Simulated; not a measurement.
# Eu2Ag2Se5F2Nd3, r2SCAN: a self-consistent calculation at fixed positions

Program: an electronic-structure code (development build), plane waves with its own PAW datasets. The cell is a stack of two films. It was generated, and needn't be a real material.

## Input

Lengths are in Å, energies in eV and positions fractional. Keys for the starting density, mixing and convergence are left out.

```yaml
crystal:
  lattice:
    - [4.159154, -0.012132, -0.003997]
    - [0.012132, -4.132525, -0.004372]
    - [-0.018117, 0.019817, 18.834695]
  atoms:
    - { symbol: Eu, position: [0.480888, 0.739485, 0.03933] }
    - { symbol: Eu, position: [0.937209, 0.189616, 0.180423] }
    - { symbol: Ag, position: [0.405321, 0.32761, 0.342311] }
    - { symbol: Ag, position: [0.941906, 0.680471, 0.367771] }
    - { symbol: Se, position: [0.979859, 0.314369, 0.443446] }
    - { symbol: Se, position: [0.529509, 0.700709, 0.253951] }
    - { symbol: F, position: [0.365757, 0.206379, 0.112837] }
    - { symbol: F, position: [0.97084, 0.725189, 0.122296] }
    - { symbol: Se, position: [0.541332, 0.75398, 0.572376] }
    - { symbol: Se, position: [0.051532, 0.250266, 0.75217] }
    - { symbol: Se, position: [0.504453, 0.738076, 0.906114] }
    - { symbol: Nd, position: [0.013413, 0.302707, 0.597065] }
    - { symbol: Nd, position: [0.461117, 0.820915, 0.745302] }
    - { symbol: Nd, position: [0.066333, 0.304966, 0.903256] }
kpoints:
  mp_grid: { grid: [4, 4, 1], shift: [0.0, 0.0, 0.0] }
magnetization:
  spin_polarized: false
scf:
  occupations: { method: fermi_dirac, width: 0.0473 }
hamiltonian:
  pseudopotentials: { kind: paw }
  xc: r2scan
basis:
  ecutwfc: 500
```

## Result

- Free energy: -83807.3968 eV per cell, -5986.2426 eV per atom (its zero depends on the PAW datasets)
- Energy extrapolated to zero smearing: -83807.1877 eV per cell
- Valence electrons: 208
- k-points at the start of the run: 10
- Spin: not polarised

Electrons near each atom are the smooth valence density's integral over a sphere (radii in Å: Eu 1.40, Ag 1.40, Se 1.40, F 0.96, Nd 1.40). The spheres may overlap, only waves up to 11 Å⁻¹ are summed, and the values aren't ionic charges.

| Atom | Electrons |
|---|---|
| Eu 1 | 14.83 |
| Eu 2 | 14.76 |
| Ag 3 | 18.28 |
| Ag 4 | 18.51 |
| Se 5 | 15.52 |
| Se 6 | 15.26 |
| F 7 | 6.77 |
| F 8 | 6.77 |
| Se 9 | 15.12 |
| Se 10 | 15.40 |
| Se 11 | 15.44 |
| Nd 12 | 11.53 |
| Nd 13 | 11.67 |
| Nd 14 | 11.65 |

Long-wave Fourier components of the smooth valence density, as its integral over the cell times exp(-iG·r), in electrons:

| h k l | d, Å | Re | Im |
|---|---|---|---|
| 0 0 1 | 18.835 | -5.96 | -18.6 |
| 0 0 2 | 9.417 | -11.4 | 14.1 |
| 0 0 3 | 6.278 | 7.96 | -3.41 |
| 0 0 4 | 4.709 | -22.9 | -5.71 |
| 1 0 0 | 4.159 | -1.97 | -6.48 |
| 0 1 0 | 4.133 | -20.9 | 5.94 |
| 1 0 -1 | 4.063 | -28.1 | -7.97 |
| 1 0 1 | 4.060 | -10.9 | -7.42 |
| 0 1 -1 | 4.038 | 11.4 | 2.19 |
| 0 1 1 | 4.035 | 15.3 | 26.3 |
| 1 0 -2 | 3.807 | -7.75 | 0.35 |
| 1 0 2 | 3.802 | 2.96 | 7.11 |
| 0 1 -2 | 3.787 | -7.64 | 32.3 |
| 0 1 2 | 3.781 | -3.32 | -9.31 |

This state isn't known to be the ground state.
